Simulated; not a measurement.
# Mo4As8, a composed functional +U: a self-consistent calculation at fixed positions

Program: an electronic-structure code (development build), plane waves with its own PAW datasets. The cell is a slab in vacuum. It was generated, and needn't be a real material.

## Input

Lengths are in Å, energies in eV and positions fractional. Keys for the starting density, mixing and convergence are left out.

```yaml
crystal:
  lattice:
    - [3.333552, 0.0, 0.0]
    - [0.180131, -8.825619, 0.0]
    - [0.0, 0.0, 23.51768939]
  atoms:
    - { symbol: Mo, position: [0.361432, 0.575146, 0.41275214] }
    - { symbol: Mo, position: [0.824115, 0.261714, 0.56372581] }
    - { symbol: Mo, position: [0.339769, 0.225377, 0.37815177] }
    - { symbol: Mo, position: [0.807365, 0.91205, 0.53555171] }
    - { symbol: As, position: [0.81991, 0.794484, 0.42996023] }
    - { symbol: As, position: [0.37705, 0.497613, 0.58248592] }
    - { symbol: As, position: [0.878984, 0.999935, 0.36143007] }
    - { symbol: As, position: [0.340954, 0.708799, 0.50806677] }
    - { symbol: As, position: [0.801295, 0.367532, 0.46090552] }
    - { symbol: As, position: [0.28593, 0.062534, 0.61778434] }
    - { symbol: As, position: [0.329867, 0.124213, 0.48044206] }
    - { symbol: As, position: [0.82553, 0.78636, 0.63856994] }
kpoints:
  mp_grid: { grid: [5, 2, 1], shift: [0.5, 0.5, 0.0] }
magnetization:
  spin_polarized: false
scf:
  occupations: { method: cold, width: 0.2511 }
  lower_state_search: "off"
hamiltonian:
  pseudopotentials: { kind: paw }
  xc: { exchange: { pbe: 0.53, rpbe: 0.47 }, correlation: pbe }
  hubbard:
    projectors: all-electron-ortho-atomic
    sites: [{ species: Mo, l: d, u_eff: 1.8 }]
efield:
  axis: 3
  dipole_correction: true
basis:
  ecutwfc: 420
```

## Result

- Free energy: -58694.6439 eV per cell, -4891.2203 eV per atom (its zero depends on the PAW datasets)
- Energy extrapolated to zero smearing: -58694.6326 eV per cell
- Valence electrons: 176
- k-points at the start of the run: 5
- Spin: not polarised

Electrons near each atom are the smooth valence density's integral over a sphere (radii in Å: Mo 1.40, As 1.40). The spheres may overlap, only waves up to 11 Å⁻¹ are summed, and the values aren't ionic charges.

| Atom | Electrons |
|---|---|
| Mo 1 | 12.59 |
| Mo 2 | 12.52 |
| Mo 3 | 12.46 |
| Mo 4 | 12.65 |
| As 5 | 14.34 |
| As 6 | 13.90 |
| As 7 | 14.00 |
| As 8 | 14.38 |
| As 9 | 14.12 |
| As 10 | 13.92 |
| As 11 | 14.08 |
| As 12 | 13.66 |

Eigenvalues of the Hubbard occupation matrices (for one spin):

- Mo 1 4d: 0.40 0.47 0.55 0.61 0.72
- Mo 2 4d: 0.48 0.50 0.53 0.57 0.59
- Mo 3 4d: 0.38 0.47 0.54 0.60 0.70
- Mo 4 4d: 0.49 0.53 0.55 0.56 0.58

Long-wave Fourier components of the smooth valence density, as its integral over the cell times exp(-iG·r), in electrons:

| h k l | d, Å | Re | Im |
|---|---|---|---|
| 0 0 1 | 23.518 | -149 | -1.95 |
| 0 0 2 | 11.759 | 82.4 | 3.05 |
| 0 1 0 | 8.826 | 17.7 | 2.08 |
| 0 1 1 | 8.263 | -18.2 | -1.95 |
| 0 1 -1 | 8.263 | -2.94 | -0.52 |
| 0 0 3 | 7.839 | -13.5 | -3.26 |
| 0 1 2 | 7.059 | 2.63 | -1.07 |
| 0 1 -2 | 7.059 | -11.9 | 0.56 |
| 0 0 4 | 5.879 | -26.4 | 3.30 |
| 0 1 3 | 5.861 | 16.8 | 4.73 |
| 0 1 -3 | 5.861 | 13.1 | -4.07 |
| 0 1 4 | 4.893 | -23.0 | -5.68 |
| 0 1 -4 | 4.893 | 1.40 | 9.22 |
| 0 0 5 | 4.704 | 28.9 | -3.90 |

This state isn't known to be the ground state.
